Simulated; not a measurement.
# B4ErLu, PBE: a self-consistent calculation at fixed positions

Program: an electronic-structure code (development build), plane waves with its own PAW datasets. The cell is a crystal's, with a point defect. It was generated, and needn't be a real material.

## Input

Lengths are in Å, energies in eV and positions fractional. Keys for the starting density, mixing and convergence are left out.

```yaml
crystal:
  lattice:
    - [5.000323, 2.89069, -0.000315]
    - [-1.666088, 2.889501, -0.002898]
    - [0.001475, -0.00297, 3.81136]
  atoms:
    - { symbol: B, position: [0.170728, 0.490009, 0.501783] }
    - { symbol: B, position: [0.6696, 0.00454, 0.484509] }
    - { symbol: B, position: [0.328805, 0.98284, 0.514264] }
    - { symbol: B, position: [0.826884, 0.47925, 0.504677] }
    - { symbol: Er, position: [0.0004, 0.004312, 0.000735] }
    - { symbol: Lu, position: [0.507672, 0.484433, 0.999327] }
kpoints:
  mp_grid: { grid: [3, 5, 5], shift: [0.0, 0.0, 0.0] }
magnetization:
  spin_polarized: false
scf:
  occupations: { method: gaussian, width: 0.0869 }
hamiltonian:
  pseudopotentials: { kind: paw }
  xc: pbe
basis:
  ecutwfc: 420
```

## Result

- Free energy: -27444.9048 eV per cell, -4574.1508 eV per atom (its zero depends on the PAW datasets)
- Energy extrapolated to zero smearing: -27444.8613 eV per cell
- Valence electrons: 59
- k-points at the start of the run: 38
- Spin: not polarised

Electrons near each atom are the smooth valence density's integral over a sphere (radii in Å: B 1.15, Er 1.40, Lu 1.40). The spheres may overlap, only waves up to 11 Å⁻¹ are summed, and the values aren't ionic charges.

| Atom | Electrons |
|---|---|
| B 1 | 2.87 |
| B 2 | 2.90 |
| B 3 | 2.87 |
| B 4 | 2.90 |
| Er 5 | 20.18 |
| Lu 6 | 23.05 |

Long-wave Fourier components of the smooth valence density, as its integral over the cell times exp(-iG·r), in electrons:

| h k l | d, Å | Re | Im |
|---|---|---|---|
| 1 0 0 | 5.776 | -2.90 | 1.03 |
| 0 0 1 | 3.811 | 28.5 | 0.07 |
| 0 1 0 | 3.335 | -2.63 | -2.40 |
| 1 0 -1 | 3.181 | -2.90 | 0.93 |
| 1 0 1 | 3.181 | -2.43 | 0.71 |
| 1 1 0 | 2.890 | 28.7 | 0.24 |
| 2 0 0 | 2.888 | 27.9 | -1.73 |
| 1 -1 0 | 2.887 | 28.0 | -1.93 |
| 0 1 -1 | 2.512 | -2.49 | -1.53 |
| 0 1 1 | 2.508 | -2.50 | -1.88 |
| 1 1 -1 | 2.304 | 27.3 | 0.47 |
| 1 -1 1 | 2.303 | 27.7 | -1.90 |
| 2 0 -1 | 2.302 | 27.9 | -1.39 |
| 2 0 1 | 2.302 | 27.6 | -1.41 |

This state isn't known to be the ground state.
